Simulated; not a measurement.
# SnLiPd2, a composed functional: a self-consistent calculation at fixed positions

Program: an electronic-structure code (development build), plane waves with its own PAW datasets. The cell is strained, with displaced atoms. It was generated, and needn't be a real material.

## Input

Lengths are in Å, energies in eV and positions fractional. Keys for the starting density, mixing and convergence are left out.

```yaml
crystal:
  lattice:
    - [0.013923, 3.331053, 3.243758]
    - [3.174812, 0.045857, 3.211824]
    - [3.178797, 3.303104, 0.041872]
  atoms:
    - { symbol: Sn, position: [0.024567, 0.008135, 0.977336] }
    - { symbol: Li, position: [0.512078, 0.508064, 0.518596] }
    - { symbol: Pd, position: [0.217553, 0.276508, 0.193446] }
    - { symbol: Pd, position: [0.780824, 0.726037, 0.749053] }
kpoints:
  mp_grid: { grid: [3, 3, 3], shift: [0, 0, 0] }
magnetization:
  spin_polarized: false
scf:
  occupations: { method: fermi_dirac, width: 0.1218 }
hamiltonian:
  pseudopotentials: { kind: paw }
  xc:
    exchange: pbe
    correlation: pbe
    exx: { coeff: 0.351, omega: 0.127 }
basis:
  ecutwfc: 420
```

## Result

The hybrid ran on the mesh above. Its free energy and density were then corrected to a 5×5×5 mesh, by adding the change that a PBE run showed between the two meshes.

- Free energy: -20190.4065 eV per cell, -5047.6016 eV per atom (its zero depends on the PAW datasets)
- Valence electrons: 53
- k-points at the start of the run: 14
- Spin: not polarised

Electrons near each atom are the smooth valence density's integral over a sphere (radii in Å: Sn 1.40, Li 1.40, Pd 1.40). The spheres may overlap, only waves up to 11 Å⁻¹ are summed, and the values aren't ionic charges.

| Atom | Electrons |
|---|---|
| Sn 1 | 12.29 |
| Li 2 | 2.88 |
| Pd 3 | 17.38 |
| Pd 4 | 17.34 |

Long-wave Fourier components of the smooth valence density, as its integral over the cell times exp(-iG·r), in electrons:

| h k l | d, Å | Re | Im |
|---|---|---|---|
| 1 1 1 | 3.759 | 1.78 | -1.13 |
| 1 0 0 | 3.737 | 12.7 | -1.29 |
| 0 0 1 | 3.696 | 11.9 | 2.45 |
| 0 1 0 | 3.690 | 3.09 | -0.35 |
| 1 0 1 | 3.293 | -12.2 | -4.83 |
| 1 1 0 | 3.206 | -14.3 | -1.95 |
| 0 1 1 | 3.170 | -13.7 | -3.77 |
| 2 1 1 | 2.324 | 24.0 | 1.18 |
| 1 1 2 | 2.290 | 23.1 | 5.73 |
| 1 -1 0 | 2.278 | 24.3 | -0.46 |
| 0 1 -1 | 2.272 | 24.0 | -4.21 |
| 1 2 1 | 2.258 | 24.8 | 1.82 |
| 1 0 -1 | 2.251 | 24.6 | -4.77 |
| 2 1 2 | 1.990 | 11.5 | 3.16 |

This state isn't known to be the ground state.
